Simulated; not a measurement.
# Ag3Tb3Sn3, PBE: a self-consistent calculation at fixed positions

Program: an electronic-structure code (development build), plane waves with its own PAW datasets. The cell is a known structure type with other elements put in, then strained and with its atoms displaced. It was generated, and needn't be a real material.

## Input

Lengths are in Å, energies in eV and positions fractional. Keys for the starting density, mixing and convergence are left out.

```yaml
crystal:
  lattice:
    - [7.304333, 0.001029, 0.006776]
    - [-3.651275, 6.361713, -0.005297]
    - [0.003922, -0.001276, 4.260432]
  atoms:
    - { symbol: Ag, position: [0.985732, 0.002167, 0.989667] }
    - { symbol: Tb, position: [0.564028, 0.975958, 0.006142] }
    - { symbol: Tb, position: [0.415726, 0.430253, 0.978091] }
    - { symbol: Tb, position: [0.003211, 0.577999, 0.018518] }
    - { symbol: Sn, position: [0.248252, 0.994808, 0.514125] }
    - { symbol: Sn, position: [0.744754, 0.757874, 0.478108] }
    - { symbol: Sn, position: [0.009099, 0.253112, 0.493188] }
    - { symbol: Ag, position: [0.346819, 0.6634, 0.476654] }
    - { symbol: Ag, position: [0.668867, 0.335923, 0.494607] }
kpoints:
  mp_grid: { grid: [3, 3, 4], shift: [0.0, 0.5, 0.5] }
magnetization:
  spin_polarized: false
scf:
  occupations: { method: fermi_dirac }
  lower_state_search: "off"
hamiltonian:
  pseudopotentials: { kind: paw }
  xc: pbe
basis:
  ecutwfc: 420
```

## Result

- Free energy: -70663.8899 eV per cell, -7851.5433 eV per atom (its zero depends on the PAW datasets)
- Energy extrapolated to zero smearing: -70662.6307 eV per cell
- Valence electrons: 156
- k-points at the start of the run: 18
- Spin: not polarised

Electrons near each atom are the smooth valence density's integral over a sphere (radii in Å: Ag 1.40, Tb 1.40, Sn 1.40). The spheres may overlap, only waves up to 11 Å⁻¹ are summed, and the values aren't ionic charges.

| Atom | Electrons |
|---|---|
| Ag 1 | 18.32 |
| Tb 2 | 16.94 |
| Tb 3 | 16.94 |
| Tb 4 | 16.91 |
| Sn 5 | 12.37 |
| Sn 6 | 12.45 |
| Sn 7 | 12.41 |
| Ag 8 | 18.38 |
| Ag 9 | 18.22 |

Long-wave Fourier components of the smooth valence density, as its integral over the cell times exp(-iG·r), in electrons:

| h k l | d, Å | Re | Im |
|---|---|---|---|
| 0 1 0 | 6.362 | -1.35 | 3.39 |
| 1 0 0 | 6.336 | -2.28 | -0.49 |
| 1 -1 0 | 6.334 | 1.42 | 6.29 |
| 0 0 1 | 4.260 | -3.18 | -2.99 |
| 1 1 0 | 3.668 | 16.0 | 1.65 |
| 1 -2 0 | 3.667 | 18.9 | 5.42 |
| 2 -1 0 | 3.652 | 17.5 | -5.50 |
| 0 1 -1 | 3.541 | 4.87 | 0.15 |
| 0 1 1 | 3.539 | 12.4 | 4.57 |
| 1 -1 1 | 3.538 | 9.57 | 6.60 |
| 1 0 1 | 3.538 | 11.3 | -1.37 |
| 1 0 -1 | 3.533 | 7.66 | -0.09 |
| 1 -1 -1 | 3.532 | 5.34 | -1.91 |
| 0 2 0 | 3.181 | 18.4 | 4.22 |

This state isn't known to be the ground state.
